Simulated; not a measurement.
# Pt3BPr, PBE: a self-consistent calculation at fixed positions

Program: an electronic-structure code (development build), plane waves with its own PAW datasets. The cell is a slab in vacuum. It was generated, and needn't be a real material.

## Input

Lengths are in Å, energies in eV and positions fractional. Keys for the starting density, mixing and convergence are left out.

```yaml
crystal:
  lattice:
    - [3.999665, 0.0, 0.0]
    - [0.097275, -3.994441, 0.0]
    - [0.0, 0.0, 16.953294]
  atoms:
    - { symbol: Pt, position: [0.494499, 0.00943, 0.058782] }
    - { symbol: Pt, position: [0.009295, 0.496779, 0.06006] }
    - { symbol: B, position: [0.506702, 0.511652, 0.112215] }
    - { symbol: Pr, position: [0.01095, 0.023954, 0.212977] }
    - { symbol: Pt, position: [0.502735, 0.538652, 0.243652] }
kpoints:
  mp_grid: { grid: [5, 5, 1], shift: [0.5, 0.0, 0.0] }
magnetization:
  spin_polarized: false
scf:
  occupations: { method: fermi_dirac }
  lower_state_search: "off"
hamiltonian:
  pseudopotentials: { kind: paw }
  xc: pbe
basis:
  ecutwfc: 420
```

## Result

- Free energy: -44660.7231 eV per cell, -8932.1446 eV per atom (its zero depends on the PAW datasets)
- Energy extrapolated to zero smearing: -44660.4721 eV per cell
- Valence electrons: 70
- k-points at the start of the run: 13
- Spin: not polarised

Electrons near each atom are the smooth valence density's integral over a sphere (radii in Å: Pt 1.40, B 1.15, Pr 1.40). The spheres may overlap, only waves up to 11 Å⁻¹ are summed, and the values aren't ionic charges.

| Atom | Electrons |
|---|---|
| Pt 1 | 16.98 |
| Pt 2 | 16.99 |
| B 3 | 2.96 |
| Pr 4 | 10.46 |
| Pt 5 | 17.06 |

Long-wave Fourier components of the smooth valence density, as its integral over the cell times exp(-iG·r), in electrons:

| h k l | d, Å | Re | Im |
|---|---|---|---|
| 0 0 1 | 16.953 | 38.8 | -44.7 |
| 0 0 2 | 8.477 | -1.86 | -32.0 |
| 0 0 3 | 5.651 | 3.90 | -6.96 |
| 0 0 4 | 4.238 | 18.6 | -19.3 |
| 1 0 0 | 3.998 | -7.58 | -1.47 |
| 0 1 0 | 3.994 | -7.25 | 1.16 |
| 1 0 1 | 3.892 | -0.84 | 5.80 |
| 1 0 -1 | 3.892 | 0.53 | -8.19 |
| 0 1 1 | 3.888 | 1.71 | 5.86 |
| 0 1 -1 | 3.888 | -1.88 | -7.88 |
| 1 0 2 | 3.616 | 5.04 | -1.28 |
| 1 0 -2 | 3.616 | 6.91 | 0.04 |
| 0 1 2 | 3.613 | 5.14 | -3.18 |
| 0 1 -2 | 3.613 | 6.72 | -2.45 |

This state isn't known to be the ground state.
